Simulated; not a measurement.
# Cu2SbLi4, PBEsol: a self-consistent calculation at fixed positions

Program: an electronic-structure code (development build), plane waves with its own PAW datasets. The cell is a crystal's, with a point defect. It was generated, and needn't be a real material.

## Input

Lengths are in Å, energies in eV and positions fractional. Keys for the starting density, mixing and convergence are left out.

```yaml
crystal:
  lattice:
    - [-3.163014, 6.439406, 3.205149]
    - [3.19344, 0.008286, 3.219004]
    - [3.232595, 3.269928, -0.030868]
  atoms:
    - { symbol: Cu, position: [0.382211, 0.14235, 0.750235] }
    - { symbol: Cu, position: [0.862022, 0.612213, 0.768151] }
    - { symbol: Sb, position: [0.519341, 0.510867, 0.955188] }
    - { symbol: Li, position: [0.12157, 0.372345, 0.271614] }
    - { symbol: Li, position: [0.619745, 0.870194, 0.261618] }
    - { symbol: Li, position: [0.233775, 0.760228, 0.479616] }
    - { symbol: Li, position: [0.751899, 0.224221, 0.520585] }
kpoints:
  mp_grid: { grid: [3, 5, 5], shift: [0.5, 0.0, 0.5] }
magnetization:
  spin_polarized: false
scf:
  occupations: { method: cold, width: 0.1012 }
  lower_state_search: "off"
hamiltonian:
  pseudopotentials: { kind: paw }
  xc: pbesol
basis:
  ecutwfc: 420
```

## Result

- Free energy: -20397.5374 eV per cell, -2913.9339 eV per atom (its zero depends on the PAW datasets)
- Energy extrapolated to zero smearing: -20397.5370 eV per cell
- Valence electrons: 65
- k-points at the start of the run: 38
- Spin: not polarised

Electrons near each atom are the smooth valence density's integral over a sphere (radii in Å: Cu 1.40, Sb 1.40, Li 1.40). The spheres may overlap, only waves up to 11 Å⁻¹ are summed, and the values aren't ionic charges.

| Atom | Electrons |
|---|---|
| Cu 1 | 18.27 |
| Cu 2 | 18.26 |
| Sb 3 | 13.23 |
| Li 4 | 2.48 |
| Li 5 | 2.75 |
| Li 6 | 2.55 |
| Li 7 | 2.64 |

Long-wave Fourier components of the smooth valence density, as its integral over the cell times exp(-iG·r), in electrons:

| h k l | d, Å | Re | Im |
|---|---|---|---|
| 1 0 0 | 7.398 | -14.7 | 3.23 |
| 1 0 1 | 3.938 | -11.6 | -1.78 |
| 0 1 0 | 3.893 | -12.4 | -1.30 |
| 0 1 1 | 3.878 | -9.39 | -3.15 |
| 0 0 1 | 3.770 | 7.44 | 30.6 |
| 1 1 1 | 3.722 | 4.87 | -26.9 |
| 1 -1 0 | 3.709 | 7.43 | -28.1 |
| 2 0 0 | 3.699 | 5.25 | 24.4 |
| 2 0 1 | 3.242 | -20.6 | 1.55 |
| 1 1 0 | 3.231 | -20.4 | -1.69 |
| 1 -1 -1 | 3.205 | -20.9 | -6.20 |
| 1 0 -1 | 2.978 | -5.60 | 6.09 |
| 2 1 1 | 2.957 | -5.57 | 3.28 |
| 2 -1 0 | 2.937 | -8.69 | 2.12 |

This state isn't known to be the ground state.
